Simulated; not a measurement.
# In2Bi4S8Pd2, r2SCAN: a self-consistent calculation at fixed positions

Program: an electronic-structure code (development build), plane waves with its own PAW datasets. The cell is a known structure type with other elements put in, then strained and with its atoms displaced. It was generated, and needn't be a real material.

## Input

Lengths are in Å, energies in eV and positions fractional. Keys for the starting density, mixing and convergence are left out.

```yaml
crystal:
  lattice:
    - [0.007194, 3.80758, -0.01351]
    - [9.583524, -1.885576, 0.019455]
    - [-4.403761, 1.930064, -9.730664]
  atoms:
    - { symbol: In, position: [0.790494, 0.153402, 0.443853] }
    - { symbol: In, position: [0.087072, 0.864283, 0.580985] }
    - { symbol: Bi, position: [0.265848, 0.302437, 0.905614] }
    - { symbol: Bi, position: [0.755446, 0.682126, 0.093635] }
    - { symbol: Bi, position: [0.616634, 0.322209, 0.219442] }
    - { symbol: Bi, position: [0.429216, 0.664173, 0.775643] }
    - { symbol: S, position: [0.408009, 0.93616, 0.326032] }
    - { symbol: S, position: [0.739219, 0.059258, 0.659429] }
    - { symbol: S, position: [0.61016, 0.149017, 0.958624] }
    - { symbol: S, position: [0.414738, 0.847854, 0.059525] }
    - { symbol: S, position: [0.115102, 0.502873, 0.14718] }
    - { symbol: S, position: [0.809107, 0.484355, 0.87649] }
    - { symbol: S, position: [0.894438, 0.170843, 0.239957] }
    - { symbol: S, position: [0.112702, 0.875865, 0.790416] }
    - { symbol: Pd, position: [0.426127, 0.343372, 0.551867] }
    - { symbol: Pd, position: [0.615052, 0.66636, 0.474952] }
kpoints:
  mp_grid: { grid: [5, 2, 2], shift: [0.5, 0.0, 0.5] }
magnetization:
  spin_polarized: false
scf:
  occupations: { method: fermi_dirac, width: 0.0115 }
  lower_state_search: "off"
hamiltonian:
  pseudopotentials: { kind: paw }
  xc: r2scan
basis:
  ecutwfc: 500
```

## Result

- Free energy: -82080.8312 eV per cell, -5130.0520 eV per atom (its zero depends on the PAW datasets)
- Energy extrapolated to zero smearing: -82080.8290 eV per cell
- Valence electrons: 170
- k-points at the start of the run: 10
- Spin: not polarised

Electrons near each atom are the smooth valence density's integral over a sphere (radii in Å: In 1.40, Bi 1.40, S 1.32, Pd 1.40). The spheres may overlap, only waves up to 11 Å⁻¹ are summed, and the values aren't ionic charges.

| Atom | Electrons |
|---|---|
| In 1 | 11.89 |
| In 2 | 11.84 |
| Bi 3 | 12.88 |
| Bi 4 | 12.98 |
| Bi 5 | 13.18 |
| Bi 6 | 12.72 |
| S 7 | 5.32 |
| S 8 | 5.38 |
| S 9 | 5.40 |
| S 10 | 5.34 |
| S 11 | 5.49 |
| S 12 | 5.61 |
| S 13 | 5.91 |
| S 14 | 5.44 |
| Pd 15 | 17.33 |
| Pd 16 | 17.22 |

Long-wave Fourier components of the smooth valence density, as its integral over the cell times exp(-iG·r), in electrons:

| h k l | d, Å | Re | Im |
|---|---|---|---|
| 0 0 1 | 9.718 | -13.4 | 3.06 |
| 0 1 0 | 8.727 | -14.1 | -2.50 |
| 0 1 -1 | 8.465 | 0.60 | -0.90 |
| 0 1 1 | 5.465 | -19.8 | 0.26 |
| 0 1 -2 | 5.274 | -15.8 | -1.49 |
| 0 0 2 | 4.859 | 20.3 | -6.69 |
| 0 2 -1 | 4.790 | 7.15 | -2.69 |
| 0 2 0 | 4.363 | -35.3 | 0.35 |
| 0 2 -2 | 4.232 | -28.0 | -3.80 |
| 1 -1 1 | 3.715 | -15.9 | 11.4 |
| 1 0 0 | 3.715 | -28.2 | 12.2 |
| 0 1 2 | 3.651 | 7.78 | 2.34 |
| 1 0 1 | 3.604 | 32.0 | -6.60 |
| 1 -1 0 | 3.587 | 20.0 | -3.82 |

This state isn't known to be the ground state.
